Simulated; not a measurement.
# Se4Na6Pd, r2SCAN: a self-consistent calculation at fixed positions

Program: an electronic-structure code (development build), plane waves with its own PAW datasets. The cell is a crystal's, with a point defect. It was generated, and needn't be a real material.

## Input

Lengths are in Å, energies in eV and positions fractional. Keys for the starting density, mixing and convergence are left out.

```yaml
crystal:
  lattice:
    - [3.890772, 2.237844, 5.671001]
    - [-3.797987, 2.162749, 5.6371]
    - [-0.018641, -4.424062, 5.663344]
  atoms:
    - { symbol: Se, position: [0.112921, 0.141764, 0.147364] }
    - { symbol: Se, position: [0.358803, 0.357171, 0.352223] }
    - { symbol: Se, position: [0.859701, 0.860157, 0.870637] }
    - { symbol: Se, position: [0.649953, 0.639327, 0.636489] }
    - { symbol: Na, position: [0.958949, 0.520292, 0.280197] }
    - { symbol: Na, position: [0.245227, 0.973445, 0.534936] }
    - { symbol: Na, position: [0.521105, 0.256837, 0.986336] }
    - { symbol: Na, position: [0.027805, 0.478327, 0.751386] }
    - { symbol: Na, position: [0.749353, 0.027828, 0.474229] }
    - { symbol: Na, position: [0.493383, 0.741101, 0.021416] }
    - { symbol: Pd, position: [0.491209, 0.503126, 0.516585] }
kpoints:
  mp_grid: { grid: [3, 3, 3], shift: [0.5, 0.5, 0.0] }
magnetization:
  spin_polarized: false
scf:
  occupations: { method: gaussian, width: 0.0266 }
  lower_state_search: "off"
hamiltonian:
  pseudopotentials: { kind: paw }
  xc: r2scan
basis:
  ecutwfc: 500
```

## Result

- Free energy: -37839.0518 eV per cell, -3439.9138 eV per atom (its zero depends on the PAW datasets)
- Energy extrapolated to zero smearing: -37839.0491 eV per cell
- Valence electrons: 136
- k-points at the start of the run: 14
- Spin: not polarised

Electrons near each atom are the smooth valence density's integral over a sphere (radii in Å: Se 1.40, Na 1.40, Pd 1.40). The spheres may overlap, only waves up to 11 Å⁻¹ are summed, and the values aren't ionic charges.

| Atom | Electrons |
|---|---|
| Se 1 | 14.95 |
| Se 2 | 15.09 |
| Se 3 | 14.97 |
| Se 4 | 15.17 |
| Na 5 | 8.31 |
| Na 6 | 8.27 |
| Na 7 | 8.30 |
| Na 8 | 8.29 |
| Na 9 | 8.29 |
| Na 10 | 8.29 |
| Pd 11 | 17.26 |

Long-wave Fourier components of the smooth valence density, as its integral over the cell times exp(-iG·r), in electrons:

| h k l | d, Å | Re | Im |
|---|---|---|---|
| 1 0 0 | 6.250 | -13.6 | 2.77 |
| 0 0 1 | 6.176 | -16.7 | 0.15 |
| 0 1 0 | 6.127 | -16.8 | -0.15 |
| 1 1 1 | 5.657 | -13.3 | 0.98 |
| 0 1 1 | 5.246 | -6.90 | -1.69 |
| 1 0 1 | 5.229 | -4.71 | 0.08 |
| 1 1 0 | 5.214 | -4.65 | -0.32 |
| 1 0 -1 | 3.862 | 42.0 | 3.71 |
| 1 -1 0 | 3.844 | 47.2 | 1.83 |
| 0 1 -1 | 3.797 | 47.1 | 1.33 |
| 2 1 1 | 3.596 | -22.6 | -2.41 |
| 1 1 2 | 3.577 | -22.3 | -4.63 |
| 1 2 1 | 3.553 | -22.2 | -2.90 |
| 1 -1 -1 | 3.286 | -10.7 | 1.71 |

This state isn't known to be the ground state.
